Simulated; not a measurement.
# Ho2Ni2Ga6, PBE: a self-consistent calculation at fixed positions

Program: an electronic-structure code (development build), plane waves with its own PAW datasets. The cell is a slab in vacuum. It was generated, and needn't be a real material.

## Input

Lengths are in Å, energies in eV and positions fractional. Keys for the starting density, mixing and convergence are left out.

```yaml
crystal:
  lattice:
    - [5.92337, 0.0, 0.0]
    - [1.540339, -3.991146, 0.0]
    - [0.0, 0.0, 16.295844]
  atoms:
    - { symbol: Ho, position: [0.755868, 0.108934, 0.025684] }
    - { symbol: Ho, position: [0.033263, 0.000355, 0.255228] }
    - { symbol: Ni, position: [0.139083, 0.46845, 0.110529] }
    - { symbol: Ni, position: [0.418951, 0.322184, 0.339217] }
    - { symbol: Ga, position: [0.47988, 0.263256, 0.204254] }
    - { symbol: Ga, position: [0.791303, 0.135062, 0.42391] }
    - { symbol: Ga, position: [0.33158, 0.829998, 0.07698] }
    - { symbol: Ga, position: [0.614999, 0.71774, 0.312822] }
    - { symbol: Ga, position: [0.700262, 0.6309, 0.164469] }
    - { symbol: Ga, position: [0.041569, 0.492363, 0.390189] }
kpoints:
  mp_grid: { grid: [3, 5, 1], shift: [0.5, 0.0, 0.0] }
magnetization:
  spin_polarized: false
scf:
  occupations: { method: fermi_dirac }
  lower_state_search: "off"
hamiltonian:
  pseudopotentials: { kind: paw }
  xc: pbe
basis:
  ecutwfc: 420
```

## Result

- Free energy: -57012.7594 eV per cell, -5701.2759 eV per atom (its zero depends on the PAW datasets)
- Energy extrapolated to zero smearing: -57011.9980 eV per cell
- Valence electrons: 156
- k-points at the start of the run: 8
- Spin: not polarised

Electrons near each atom are the smooth valence density's integral over a sphere (radii in Å: Ho 1.40, Ni 1.38, Ga 1.40). The spheres may overlap, only waves up to 11 Å⁻¹ are summed, and the values aren't ionic charges.

| Atom | Electrons |
|---|---|
| Ho 1 | 18.89 |
| Ho 2 | 18.92 |
| Ni 3 | 17.58 |
| Ni 4 | 17.89 |
| Ga 5 | 12.34 |
| Ga 6 | 11.94 |
| Ga 7 | 12.13 |
| Ga 8 | 12.18 |
| Ga 9 | 12.34 |
| Ga 10 | 12.16 |

Long-wave Fourier components of the smooth valence density, as its integral over the cell times exp(-iG·r), in electrons:

| h k l | d, Å | Re | Im |
|---|---|---|---|
| 0 0 1 | 16.296 | 19.2 | -106 |
| 0 0 2 | 8.148 | -13.7 | -3.32 |
| 1 0 0 | 5.526 | -0.73 | 8.42 |
| 0 0 3 | 5.432 | 21.6 | -28.3 |
| 1 0 1 | 5.233 | -4.01 | 1.94 |
| 1 0 -1 | 5.233 | 0.23 | -5.69 |
| 1 0 2 | 4.574 | -0.72 | 10.1 |
| 1 0 -2 | 4.574 | 18.4 | 13.3 |
| 0 0 4 | 4.074 | -13.5 | -17.7 |
| 0 1 0 | 3.991 | -2.02 | -18.4 |
| 1 1 0 | 3.988 | 7.19 | 23.6 |
| 0 1 1 | 3.877 | -2.05 | 14.7 |
| 0 1 -1 | 3.877 | 15.6 | 0.15 |
| 1 0 3 | 3.874 | -11.2 | -1.93 |

This state isn't known to be the ground state.
